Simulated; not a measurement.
# O3Ta3N3Te, PBE: a self-consistent calculation at fixed positions

Program: an electronic-structure code (development build), plane waves with its own PAW datasets. The cell is a crystal's, with a point defect. It was generated, and needn't be a real material.

## Input

Lengths are in Å, energies in eV and positions fractional. Keys for the starting density, mixing and convergence are left out.

```yaml
crystal:
  lattice:
    - [7.922705, -0.162517, -0.01821]
    - [-4.102096, 6.826906, 0.106042]
    - [-0.010064, 0.061862, 4.599329]
  atoms:
    - { symbol: O, position: [0.017581, 0.015654, 0.517516] }
    - { symbol: Ta, position: [0.99319, 0.993855, 0.03131] }
    - { symbol: O, position: [0.327143, 0.667318, 0.505153] }
    - { symbol: O, position: [0.661623, 0.332762, 0.491114] }
    - { symbol: Ta, position: [0.333099, 0.67487, 0.993836] }
    - { symbol: Ta, position: [0.668562, 0.338938, 0.994472] }
    - { symbol: "N", position: [0.494922, 0.981506, 0.004819] }
    - { symbol: "N", position: [0.508258, 0.501993, 0.991087] }
    - { symbol: "N", position: [0.99198, 0.497626, 0.983215] }
    - { symbol: Te, position: [0.655625, 0.6569, 0.561755] }
kpoints:
  mp_grid: { grid: [3, 3, 4], shift: [0.0, 0.0, 0.5] }
magnetization:
  spin_polarized: false
scf:
  occupations: { method: fermi_dirac }
hamiltonian:
  pseudopotentials: { kind: paw }
  xc: pbe
basis:
  ecutwfc: 420
```

## Result

- Free energy: -39619.9516 eV per cell, -3961.9952 eV per atom (its zero depends on the PAW datasets)
- Energy extrapolated to zero smearing: -39619.8046 eV per cell
- Valence electrons: 88
- k-points at the start of the run: 18
- Spin: not polarised

Electrons near each atom are the smooth valence density's integral over a sphere (radii in Å: O 0.95, Ta 1.40, N 1.02, Te 1.40). The spheres may overlap, only waves up to 11 Å⁻¹ are summed, and the values aren't ionic charges.

| Atom | Electrons |
|---|---|
| O 1 | 5.45 |
| Ta 2 | 10.50 |
| O 3 | 5.46 |
| O 4 | 5.46 |
| Ta 5 | 10.73 |
| Ta 6 | 10.65 |
| N 7 | 4.54 |
| N 8 | 4.61 |
| N 9 | 4.52 |
| Te 10 | 13.76 |

Long-wave Fourier components of the smooth valence density, as its integral over the cell times exp(-iG·r), in electrons:

| h k l | d, Å | Re | Im |
|---|---|---|---|
| 1 -1 0 | 6.953 | 8.80 | -0.50 |
| 0 1 0 | 6.739 | -12.2 | 12.5 |
| 1 0 0 | 6.707 | -12.3 | 11.6 |
| 0 0 1 | 4.598 | 12.5 | 4.57 |
| 1 -2 0 | 3.979 | 29.8 | -6.56 |
| 2 -1 0 | 3.959 | 29.4 | 10.2 |
| 1 -1 -1 | 3.866 | -14.0 | -2.94 |
| 0 1 1 | 3.848 | -2.19 | -11.1 |
| 1 1 0 | 3.840 | 30.4 | -12.2 |
| 1 0 1 | 3.812 | -1.31 | -10.1 |
| 1 -1 1 | 3.805 | -14.6 | 2.74 |
| 1 0 -1 | 3.774 | 4.55 | -3.64 |
| 0 1 -1 | 3.750 | 5.34 | -2.40 |
| 2 -2 0 | 3.477 | 22.4 | -1.48 |

This state isn't known to be the ground state.
